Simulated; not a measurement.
# OsGa6Gd2, PBEsol +U: a self-consistent calculation at fixed positions

Program: an electronic-structure code (development build), plane waves with its own PAW datasets. The cell is a known structure type with other elements put in, then strained and with its atoms displaced. It was generated, and needn't be a real material.

## Input

Lengths are in Å, energies in eV and positions fractional. Keys for the starting density, mixing and convergence are left out.

```yaml
crystal:
  lattice:
    - [-0.042643, 4.422353, 4.351759]
    - [4.3481, 0.042206, 4.266909]
    - [4.400109, 4.389512, -0.009803]
  atoms:
    - { symbol: Os, position: [0.487741, 0.538667, 0.49481] }
    - { symbol: Ga, position: [0.757085, 0.232941, 0.218994] }
    - { symbol: Ga, position: [0.22196, 0.772169, 0.203264] }
    - { symbol: Ga, position: [0.229866, 0.773264, 0.793186] }
    - { symbol: Ga, position: [0.771066, 0.254235, 0.746351] }
    - { symbol: Ga, position: [0.227253, 0.235407, 0.750939] }
    - { symbol: Ga, position: [0.782192, 0.847133, 0.160039] }
    - { symbol: Gd, position: [0.246865, 0.262156, 0.248002] }
    - { symbol: Gd, position: [0.775186, 0.777857, 0.719072] }
kpoints:
  mp_grid: { grid: [4, 4, 4], shift: [0.0, 0.5, 0.0] }
magnetization:
  spin_polarized: false
scf:
  occupations: { method: fermi_dirac }
hamiltonian:
  pseudopotentials: { kind: paw }
  xc: pbesol
  hubbard:
    projectors: all-electron-ortho-atomic
    sites:
      - { species: Gd, l: f, u: 6.07, j: 0.63 }
      - { species: Os, l: d, u: 4.49, j: 0.68 }
basis:
  ecutwfc: 420
```

## Result

- Free energy: -52150.6020 eV per cell, -5794.5113 eV per atom (its zero depends on the PAW datasets)
- Energy extrapolated to zero smearing: -52150.5229 eV per cell
- Valence electrons: 130
- k-points at the start of the run: 32
- Spin: not polarised

Electrons near each atom are the smooth valence density's integral over a sphere (radii in Å: Os 1.40, Ga 1.40, Gd 1.40). The spheres may overlap, only waves up to 11 Å⁻¹ are summed, and the values aren't ionic charges.

| Atom | Electrons |
|---|---|
| Os 1 | 15.14 |
| Ga 2 | 12.16 |
| Ga 3 | 12.26 |
| Ga 4 | 12.41 |
| Ga 5 | 12.31 |
| Ga 6 | 12.17 |
| Ga 7 | 12.32 |
| Gd 8 | 16.01 |
| Gd 9 | 16.05 |

Eigenvalues of the Hubbard occupation matrices (for one spin):

- Os 1 5d: 0.69 0.69 0.74 0.77 0.79
- Gd 8 4f: 0.00 0.00 0.00 0.97 0.97 0.97 0.97
- Gd 9 4f: 0.00 0.00 0.00 0.97 0.97 0.97 0.97

Long-wave Fourier components of the smooth valence density, as its integral over the cell times exp(-iG·r), in electrons:

| h k l | d, Å | Re | Im |
|---|---|---|---|
| 1 0 0 | 5.102 | -1.29 | -1.14 |
| 0 0 1 | 5.050 | -1.47 | 1.32 |
| 1 1 1 | 5.035 | 2.19 | 2.24 |
| 0 1 0 | 4.970 | 0.29 | 0.85 |
| 0 1 1 | 4.395 | 7.47 | 1.22 |
| 1 0 1 | 4.384 | 6.63 | 2.08 |
| 1 1 0 | 4.313 | 10.5 | 7.62 |
| 1 0 -1 | 3.112 | 15.7 | -2.12 |
| 1 1 2 | 3.108 | 16.2 | 0.75 |
| 2 1 1 | 3.102 | 15.0 | -4.96 |
| 1 -1 0 | 3.100 | 12.4 | 5.38 |
| 0 1 -1 | 3.048 | 17.8 | 4.87 |
| 1 2 1 | 3.045 | 16.0 | -3.12 |
| 1 -1 -1 | 2.663 | -14.3 | -3.02 |

This state isn't known to be the ground state.
